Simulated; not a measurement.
# Cs2CoCl6, r2SCAN: a self-consistent calculation at fixed positions

Program: an electronic-structure code (development build), plane waves with its own PAW datasets. The cell is a known structure type with other elements put in, then strained and with its atoms displaced. It was generated, and needn't be a real material.

## Input

Lengths are in Å, energies in eV and positions fractional. Keys for the starting density, mixing and convergence are left out.

```yaml
crystal:
  lattice:
    - [-0.026319, 5.208078, 5.174567]
    - [5.229913, -0.039539, 5.187787]
    - [5.203483, 5.194867, -0.013109]
  atoms:
    - { symbol: Cs, position: [0.253346, 0.260333, 0.250316] }
    - { symbol: Cs, position: [0.721073, 0.793622, 0.741314] }
    - { symbol: Co, position: [0.981261, 0.026379, 0.991204] }
    - { symbol: Cl, position: [0.787681, 0.247476, 0.224294] }
    - { symbol: Cl, position: [0.226487, 0.764861, 0.22464] }
    - { symbol: Cl, position: [0.219016, 0.779925, 0.740406] }
    - { symbol: Cl, position: [0.761531, 0.237143, 0.768143] }
    - { symbol: Cl, position: [0.232872, 0.260312, 0.745715] }
    - { symbol: Cl, position: [0.741877, 0.764997, 0.249579] }
kpoints:
  mp_grid: { grid: [3, 3, 3], shift: [0.0, 0.0, 0.0] }
magnetization:
  spin_polarized: false
scf:
  occupations: { method: tetrahedron }
  lower_state_search: "off"
hamiltonian:
  pseudopotentials: { kind: paw }
  xc: r2scan
basis:
  ecutwfc: 500
```

## Result

- Free energy: -23015.7488 eV per cell, -2557.3054 eV per atom (its zero depends on the PAW datasets)
- Valence electrons: 77
- k-points at the start of the run: 14
- Spin: not polarised

Electrons near each atom are the smooth valence density's integral over a sphere (radii in Å: Cs 1.40, Co 1.39, Cl 1.28). The spheres may overlap, only waves up to 11 Å⁻¹ are summed, and the values aren't ionic charges.

| Atom | Electrons |
|---|---|
| Cs 1 | 6.67 |
| Cs 2 | 6.67 |
| Co 3 | 16.07 |
| Cl 4 | 6.12 |
| Cl 5 | 6.10 |
| Cl 6 | 6.08 |
| Cl 7 | 6.14 |
| Cl 8 | 6.10 |
| Cl 9 | 6.08 |

Long-wave Fourier components of the smooth valence density, as its integral over the cell times exp(-iG·r), in electrons:

| h k l | d, Å | Re | Im |
|---|---|---|---|
| 0 1 0 | 6.050 | 19.0 | -2.86 |
| 1 0 0 | 6.029 | 18.2 | 1.69 |
| 0 0 1 | 6.009 | 17.1 | 0.94 |
| 1 1 1 | 5.989 | 17.5 | 0.19 |
| 0 1 1 | 5.230 | 14.3 | -0.78 |
| 1 0 1 | 5.221 | 14.3 | 2.72 |
| 1 1 0 | 5.188 | 14.1 | -0.50 |
| 1 -1 0 | 3.714 | 12.6 | 6.35 |
| 0 1 -1 | 3.689 | 12.5 | -5.25 |
| 1 0 -1 | 3.683 | 13.3 | 1.99 |
| 1 2 1 | 3.683 | 12.6 | -2.36 |
| 1 1 2 | 3.676 | 13.4 | -0.87 |
| 2 1 1 | 3.671 | 12.9 | 0.08 |
| 0 2 1 | 3.161 | 9.77 | -3.04 |

This state isn't known to be the ground state.
